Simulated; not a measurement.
# Cs2Li2Cr2O8, LDA +U: a self-consistent calculation at fixed positions

Program: an electronic-structure code (development build), plane waves with its own PAW datasets. The cell is a known structure type with other elements put in, at an estimated volume. It was generated, and needn't be a real material.

## Input

Lengths are in Å, energies in eV and positions fractional. Keys for the starting density, mixing and convergence are left out.

```yaml
crystal:
  lattice:
    - [2.73536856, 4.73779318, 0.0]
    - [-2.73536856, 4.73779318, 0.0]
    - [0.0, 0.0, 9.13956247]
  atoms:
    - { symbol: Cs, position: [0.0, 0.0, 0.0] }
    - { symbol: Cs, position: [0.0, 0.0, 0.5] }
    - { symbol: Li, position: [0.3333, 0.3334, 0.182] }
    - { symbol: Li, position: [0.6666, 0.6667, 0.682] }
    - { symbol: Cr, position: [0.3333, 0.3334, 0.7917], spin: 3.0 }
    - { symbol: Cr, position: [0.6666, 0.6667, 0.2917], spin: 3.0 }
    - { symbol: O, position: [0.3333, 0.3334, 0.97] }
    - { symbol: O, position: [0.6666, 0.6667, 0.47] }
    - { symbol: O, position: [0.401, 0.964, 0.2349] }
    - { symbol: O, position: [0.036, 0.365, 0.7349] }
    - { symbol: O, position: [0.635, 0.401, 0.2349] }
    - { symbol: O, position: [0.599, 0.036, 0.7349] }
    - { symbol: O, position: [0.964, 0.635, 0.2349] }
    - { symbol: O, position: [0.365, 0.599, 0.7349] }
kpoints:
  mp_grid: { grid: [4, 4, 2], shift: [0.0, 0.0, 0.0] }
magnetization:
  spin_polarized: true
scf:
  occupations: { method: cold, width: 0.0115 }
  lower_state_search: "off"
hamiltonian:
  pseudopotentials: { kind: paw }
  xc: lda
  hubbard:
    projectors: all-electron-ortho-atomic
    sites: [{ species: Cr, l: d, u_eff: 6.3 }]
basis:
  ecutwfc: 420
```

## Result

- Free energy: -22494.3704 eV per cell, -1606.7407 eV per atom (its zero depends on the PAW datasets)
- Energy extrapolated to zero smearing: -22494.3704 eV per cell
- Valence electrons: 100
- k-points at the start of the run: 20
- Spin: collinear, with every site's spin moment under 0.01 μB

Electrons near each atom are the smooth valence density's integral over a sphere (radii in Å: Cs 1.40, Li 1.40, Cr 1.40, O 0.95). The spheres may overlap, only waves up to 11 Å⁻¹ are summed, and the values aren't ionic charges.

| Atom | Electrons |
|---|---|
| Cs 1 | 6.69 |
| Cs 2 | 6.69 |
| Li 3 | 3.74 |
| Li 4 | 3.74 |
| Cr 5 | 17.13 |
| Cr 6 | 17.13 |
| O 7 | 5.70 |
| O 8 | 5.70 |
| O 9 | 5.70 |
| O 10 | 5.70 |
| O 11 | 5.70 |
| O 12 | 5.70 |
| O 13 | 5.70 |
| O 14 | 5.70 |

Long-wave Fourier components of the smooth valence density, as its integral over the cell times exp(-iG·r), in electrons:

| h k l | d, Å | Re | Im |
|---|---|---|---|
| 0 1 0 | 4.738 | -13.3 | 0.01 |
| 1 0 0 | 4.738 | -13.3 | -0.01 |
| 1 1 0 | 4.738 | -13.3 | 0.00 |
| 0 0 2 | 4.570 | -33.3 | 5.67 |
| 0 1 1 | 4.206 | 20.5 | -15.0 |
| 0 1 -1 | 4.206 | -20.6 | -15.0 |
| 1 0 1 | 4.206 | 20.6 | -15.0 |
| 1 0 -1 | 4.206 | -20.5 | -15.0 |
| 1 1 1 | 4.206 | -20.5 | 15.0 |
| 1 1 -1 | 4.206 | 20.5 | 15.0 |
| 0 1 2 | 3.289 | 17.0 | -4.19 |
| 0 1 -2 | 3.289 | 17.0 | 4.19 |
| 1 0 2 | 3.289 | 17.0 | -4.19 |
| 1 0 -2 | 3.289 | 17.0 | 4.19 |

This state isn't known to be the ground state.
